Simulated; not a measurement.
# In8Te8Be12B6, a composed functional: a self-consistent calculation at fixed positions

Program: an electronic-structure code (development build), plane waves with its own PAW datasets. The cell is a stack of two films. It was generated, and needn't be a real material.

## Input

Lengths are in Å, energies in eV and positions fractional. Keys for the starting density, mixing and convergence are left out.

```yaml
crystal:
  lattice:
    - [3.872286, -0.014345, -0.014058]
    - [1.92372, 3.314147, 0.000496]
    - [-0.180937, 0.11183, 49.430926]
  atoms:
    - { symbol: In, position: [0.604959, 0.078314, 0.068159] }
    - { symbol: In, position: [0.923626, 0.427594, 0.16323] }
    - { symbol: In, position: [0.266948, 0.729726, 0.257679] }
    - { symbol: In, position: [0.602647, 0.063079, 0.351355] }
    - { symbol: In, position: [0.931965, 0.410626, 0.443378] }
    - { symbol: In, position: [0.246767, 0.734205, 0.537092] }
    - { symbol: In, position: [0.602547, 0.097873, 0.631019] }
    - { symbol: In, position: [0.913768, 0.423943, 0.721695] }
    - { symbol: Te, position: [0.942106, 0.398411, 0.023512] }
    - { symbol: Te, position: [0.266707, 0.734125, 0.116187] }
    - { symbol: Te, position: [0.580601, 0.082904, 0.210157] }
    - { symbol: Te, position: [0.929271, 0.408422, 0.302756] }
    - { symbol: Te, position: [0.273319, 0.727854, 0.396496] }
    - { symbol: Te, position: [0.586488, 0.056777, 0.491504] }
    - { symbol: Te, position: [0.936642, 0.403885, 0.582311] }
    - { symbol: Te, position: [0.257337, 0.765469, 0.676929] }
    - { symbol: Be, position: [0.136883, 0.710548, 0.763174] }
    - { symbol: Be, position: [0.801302, 0.351249, 0.80411] }
    - { symbol: Be, position: [0.478141, 0.042982, 0.84381] }
    - { symbol: Be, position: [0.152351, 0.676862, 0.88449] }
    - { symbol: Be, position: [0.807753, 0.350733, 0.925481] }
    - { symbol: Be, position: [0.471638, 0.02516, 0.964286] }
    - { symbol: Be, position: [0.481932, 0.023332, 0.780847] }
    - { symbol: Be, position: [0.148253, 0.650718, 0.822884] }
    - { symbol: Be, position: [0.798033, 0.360862, 0.86347] }
    - { symbol: Be, position: [0.475904, 0.016061, 0.903792] }
    - { symbol: Be, position: [0.147271, 0.696075, 0.944657] }
    - { symbol: Be, position: [0.836209, 0.351019, 0.986319] }
    - { symbol: B, position: [0.813804, 0.358053, 0.771088] }
    - { symbol: B, position: [0.494857, 0.009629, 0.813557] }
    - { symbol: B, position: [0.119089, 0.68801, 0.853655] }
    - { symbol: B, position: [0.814489, 0.342036, 0.893487] }
    - { symbol: B, position: [0.456911, 0.021032, 0.934359] }
    - { symbol: B, position: [0.138028, 0.671259, 0.975119] }
kpoints:
  mp_grid: { grid: [5, 5, 1], shift: [0.0, 0.5, 0.0] }
magnetization:
  spin_polarized: false
scf:
  occupations: { method: fermi_dirac }
  lower_state_search: "off"
hamiltonian:
  pseudopotentials: { kind: paw }
  xc: { exchange: rpw86, correlation: pbe }
basis:
  ecutwfc: 420
```

## Result

- Free energy: -103485.3053 eV per cell, -3043.6854 eV per atom (its zero depends on the PAW datasets)
- Energy extrapolated to zero smearing: -103485.0257 eV per cell
- Valence electrons: 274
- k-points at the start of the run: 13
- Spin: not polarised

Electrons near each atom are the smooth valence density's integral over a sphere (radii in Å: In 1.40, Te 1.40, Be 1.31, B 1.15). The spheres may overlap, only waves up to 11 Å⁻¹ are summed, and the values aren't ionic charges.

| Atom | Electrons |
|---|---|
| In 1 | 11.35 |
| In 2 | 11.34 |
| In 3 | 11.34 |
| In 4 | 11.34 |
| In 5 | 11.33 |
| In 6 | 11.35 |
| In 7 | 11.34 |
| In 8 | 11.38 |
| Te 9 | 14.32 |
| Te 10 | 14.03 |
| Te 11 | 14.03 |
| Te 12 | 14.04 |
| Te 13 | 14.06 |
| Te 14 | 14.04 |
| Te 15 | 14.04 |
| Te 16 | 14.07 |
| Be 17 | 1.72 |
| Be 18 | 2.31 |
| Be 19 | 2.59 |
| Be 20 | 2.52 |
| Be 21 | 2.43 |
| Be 22 | 2.59 |
| Be 23 | 2.39 |
| Be 24 | 2.57 |
| Be 25 | 2.59 |
| Be 26 | 2.54 |
| Be 27 | 2.52 |
| Be 28 | 2.51 |
| B 29 | 2.83 |
| B 30 | 3.25 |
| B 31 | 3.27 |
| B 32 | 3.26 |
| B 33 | 3.34 |
| B 34 | 2.82 |

Long-wave Fourier components of the smooth valence density, as its integral over the cell times exp(-iG·r), in electrons:

| h k l | d, Å | Re | Im |
|---|---|---|---|
| 0 0 1 | 49.430 | -22.2 | -23.9 |
| 0 0 2 | 24.715 | 2.69 | -22.6 |
| 0 0 3 | 16.477 | 8.47 | -5.19 |
| 0 0 4 | 12.357 | -1.55 | -0.54 |
| 0 0 5 | 9.886 | -5.44 | -7.75 |
| 0 0 6 | 8.238 | 3.56 | -11.6 |
| 0 0 7 | 7.061 | 5.11 | 1.25 |
| 0 0 8 | 6.179 | -3.07 | -3.49 |
| 0 0 9 | 5.492 | -2.76 | -8.64 |
| 0 0 10 | 4.943 | 12.5 | -4.31 |
| 0 0 11 | 4.494 | -8.41 | -17.6 |
| 0 0 12 | 4.119 | -5.12 | -0.24 |
| 0 0 13 | 3.802 | -8.39 | -2.52 |
| 0 0 14 | 3.531 | 2.89 | -7.00 |

This state isn't known to be the ground state.
